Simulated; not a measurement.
# O4K2Co2C, r2SCAN: a self-consistent calculation at fixed positions

Program: an electronic-structure code (development build), plane waves with its own PAW datasets. The cell is a crystal's, with a point defect. It was generated, and needn't be a real material.

## Input

Lengths are in Å, energies in eV and positions fractional. Keys for the starting density, mixing and convergence are left out.

```yaml
crystal:
  lattice:
    - [3.769747, -0.15218, 0.088953]
    - [-0.15218, 3.873637, 0.092963]
    - [0.184581, 0.192903, 8.051737]
  atoms:
    - { symbol: O, position: [0.747957, 0.240307, 0.999611] }
    - { symbol: O, position: [0.252338, 0.754152, 0.998691] }
    - { symbol: K, position: [0.254774, 0.252048, 0.660224] }
    - { symbol: K, position: [0.751501, 0.745498, 0.338421] }
    - { symbol: Co, position: [0.251675, 0.245063, 0.078801] }
    - { symbol: Co, position: [0.748413, 0.753278, 0.924641] }
    - { symbol: O, position: [0.253266, 0.247193, 0.314251] }
    - { symbol: O, position: [0.759322, 0.754154, 0.677795] }
    - { symbol: C, position: [0.112905, 0.5076, 0.929382] }
kpoints:
  mp_grid: { grid: [5, 5, 3], shift: [0.0, 0.5, 0.5] }
magnetization:
  spin_polarized: false
scf:
  occupations: { method: gaussian, width: 0.0267 }
  lower_state_search: "off"
hamiltonian:
  pseudopotentials: { kind: paw }
  xc: r2scan
basis:
  ecutwfc: 500
```

## Result

- Free energy: -15865.4303 eV per cell, -1762.8256 eV per atom (its zero depends on the PAW datasets)
- Energy extrapolated to zero smearing: -15865.4292 eV per cell
- Valence electrons: 80
- k-points at the start of the run: 38
- Spin: not polarised

Electrons near each atom are the smooth valence density's integral over a sphere (radii in Å: O 0.95, K 1.40, Co 1.39, C 1.06). The spheres may overlap, only waves up to 11 Å⁻¹ are summed, and the values aren't ionic charges.

| Atom | Electrons |
|---|---|
| O 1 | 5.72 |
| O 2 | 6.16 |
| K 3 | 7.95 |
| K 4 | 7.90 |
| Co 5 | 17.78 |
| Co 6 | 17.58 |
| O 7 | 5.57 |
| O 8 | 5.53 |
| C 9 | 5.35 |

Long-wave Fourier components of the smooth valence density, as its integral over the cell times exp(-iG·r), in electrons:

| h k l | d, Å | Re | Im |
|---|---|---|---|
| 0 0 1 | 8.037 | 29.7 | 1.22 |
| 0 0 2 | 4.019 | 15.3 | 1.69 |
| 0 1 0 | 3.861 | -1.72 | -0.06 |
| 1 0 0 | 3.757 | 1.77 | -1.84 |
| 0 1 1 | 3.551 | -13.2 | -1.19 |
| 1 0 1 | 3.470 | -9.59 | -0.47 |
| 0 1 -1 | 3.413 | 10.5 | 1.07 |
| 1 0 -1 | 3.341 | 12.2 | -2.52 |
| 0 1 2 | 2.857 | -22.9 | -1.26 |
| 1 0 2 | 2.815 | -20.2 | 1.03 |
| 1 -1 0 | 2.809 | 32.3 | 0.77 |
| 0 1 -2 | 2.716 | 21.0 | 2.50 |
| 1 0 -2 | 2.679 | 20.8 | -1.32 |
| 0 0 3 | 2.679 | 28.5 | 2.80 |

This state isn't known to be the ground state.
